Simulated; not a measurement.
# FeZn15S16, r2SCAN: a self-consistent calculation at fixed positions

Program: an electronic-structure code (development build), plane waves with its own PAW datasets. The cell is a crystal's, with a point defect. It was generated, and needn't be a real material.

## Input

Lengths are in Å, energies in eV and positions fractional. Keys for the starting density, mixing and convergence are left out.

```yaml
crystal:
  lattice:
    - [-5.39867524, 5.39867524, 5.39867524]
    - [5.39867524, -5.39867524, 5.39867524]
    - [5.39867524, 5.39867524, -5.39867524]
  atoms:
    - { symbol: Fe, position: [0.0, 0.0, 0.0], spin: 4.0 }
    - { symbol: Zn, position: [0.0, 0.25, 0.75] }
    - { symbol: Zn, position: [0.0, 0.5, 0.5] }
    - { symbol: Zn, position: [0.0, 0.75, 0.25] }
    - { symbol: Zn, position: [0.25, 0.0, 0.75] }
    - { symbol: Zn, position: [0.25, 0.25, 0.5] }
    - { symbol: Zn, position: [0.25, 0.5, 0.25] }
    - { symbol: Zn, position: [0.25, 0.75, 0.0] }
    - { symbol: Zn, position: [0.5, 0.0, 0.5] }
    - { symbol: Zn, position: [0.5, 0.25, 0.25] }
    - { symbol: Zn, position: [0.5, 0.5, 0.0] }
    - { symbol: Zn, position: [0.5, 0.75, 0.75] }
    - { symbol: Zn, position: [0.75, 0.0, 0.25] }
    - { symbol: Zn, position: [0.75, 0.25, 0.0] }
    - { symbol: Zn, position: [0.75, 0.5, 0.75] }
    - { symbol: Zn, position: [0.75, 0.75, 0.5] }
    - { symbol: S, position: [0.25, 0.25, 0.25] }
    - { symbol: S, position: [0.25, 0.5, 0.0] }
    - { symbol: S, position: [0.25, 0.75, 0.75] }
    - { symbol: S, position: [0.25, 0.0, 0.5] }
    - { symbol: S, position: [0.5, 0.25, 0.0] }
    - { symbol: S, position: [0.5, 0.5, 0.75] }
    - { symbol: S, position: [0.5, 0.75, 0.5] }
    - { symbol: S, position: [0.5, 0.0, 0.25] }
    - { symbol: S, position: [0.75, 0.25, 0.75] }
    - { symbol: S, position: [0.75, 0.5, 0.5] }
    - { symbol: S, position: [0.75, 0.75, 0.25] }
    - { symbol: S, position: [0.75, 0.0, 0.0] }
    - { symbol: S, position: [0.0, 0.25, 0.5] }
    - { symbol: S, position: [0.0, 0.5, 0.25] }
    - { symbol: S, position: [0.0, 0.75, 0.0] }
    - { symbol: S, position: [0.0, 0.0, 0.75] }
kpoints:
  mp_grid: { grid: [3, 3, 3], shift: [0.0, 0.0, 0.0] }
magnetization:
  spin_polarized: true
scf:
  occupations: { method: gaussian, width: 0.0149 }
hamiltonian:
  pseudopotentials: { kind: paw }
  xc: r2scan
basis:
  ecutwfc: 500
```

## Result

- Free energy: -68894.2779 eV per cell, -2152.9462 eV per atom (its zero depends on the PAW datasets)
- Energy extrapolated to zero smearing: -68894.2779 eV per cell
- Valence electrons: 292
- k-points at the start of the run: 14 (the crystal's symmetry wasn't imposed)
- Spin: collinear

Electrons near each atom are the smooth valence density's integral over a sphere (radii in Å: Fe 1.40, Zn 1.40, S 1.32). The spheres may overlap, only waves up to 11 Å⁻¹ are summed, and the values aren't ionic charges. The spin moments are the program's own, from other spheres that don't overlap.

| Atom | Electrons | Spin moment, μB |
|---|---|---|
| Fe 1 | 15.43 | 3.31 |
| Zn 2 | 11.46 | 0.00 |
| Zn 3 | 11.46 | 0.00 |
| Zn 4 | 11.46 | 0.00 |
| Zn 5 | 11.45 | 0.01 |
| Zn 6 | 11.46 | 0.00 |
| Zn 7 | 11.45 | 0.01 |
| Zn 8 | 11.46 | 0.00 |
| Zn 9 | 11.45 | 0.00 |
| Zn 10 | 11.46 | 0.00 |
| Zn 11 | 11.46 | 0.00 |
| Zn 12 | 11.46 | 0.00 |
| Zn 13 | 11.45 | 0.01 |
| Zn 14 | 11.46 | 0.00 |
| Zn 15 | 11.45 | 0.01 |
| Zn 16 | 11.46 | 0.00 |
| S 17 | 5.50 | 0.04 |
| S 18 | 5.48 | 0.00 |
| S 19 | 5.48 | 0.00 |
| S 20 | 5.48 | 0.00 |
| S 21 | 5.48 | 0.00 |
| S 22 | 5.48 | 0.00 |
| S 23 | 5.48 | 0.00 |
| S 24 | 5.48 | 0.00 |
| S 25 | 5.48 | 0.00 |
| S 26 | 5.48 | 0.00 |
| S 27 | 5.48 | 0.00 |
| S 28 | 5.50 | 0.04 |
| S 29 | 5.48 | 0.00 |
| S 30 | 5.48 | 0.00 |
| S 31 | 5.50 | 0.04 |
| S 32 | 5.50 | 0.04 |

Long-wave Fourier components of the smooth valence density, as its integral over the cell times exp(-iG·r), in electrons:

| h k l | d, Å | Re | Im |
|---|---|---|---|
| 1 0 0 | 7.635 | 3.81 | 0.00 |
| 0 0 1 | 7.635 | 3.81 | 0.00 |
| 0 1 0 | 7.635 | 3.79 | 0.00 |
| 0 1 -1 | 7.635 | 3.81 | 0.00 |
| 1 0 -1 | 7.635 | 3.79 | 0.00 |
| 1 -1 0 | 7.635 | 3.81 | 0.00 |
| 1 1 -1 | 5.399 | 3.61 | 0.00 |
| 1 -1 1 | 5.399 | 3.62 | 0.00 |
| 1 -1 -1 | 5.399 | 3.61 | 0.00 |
| 0 1 1 | 4.408 | 3.44 | 0.01 |
| 0 1 -2 | 4.408 | 3.46 | 0.00 |
| 0 2 -1 | 4.408 | 3.44 | -0.01 |
| 1 0 1 | 4.408 | 3.46 | 0.00 |
| 1 1 0 | 4.408 | 3.44 | 0.01 |

This state isn't known to be the ground state.
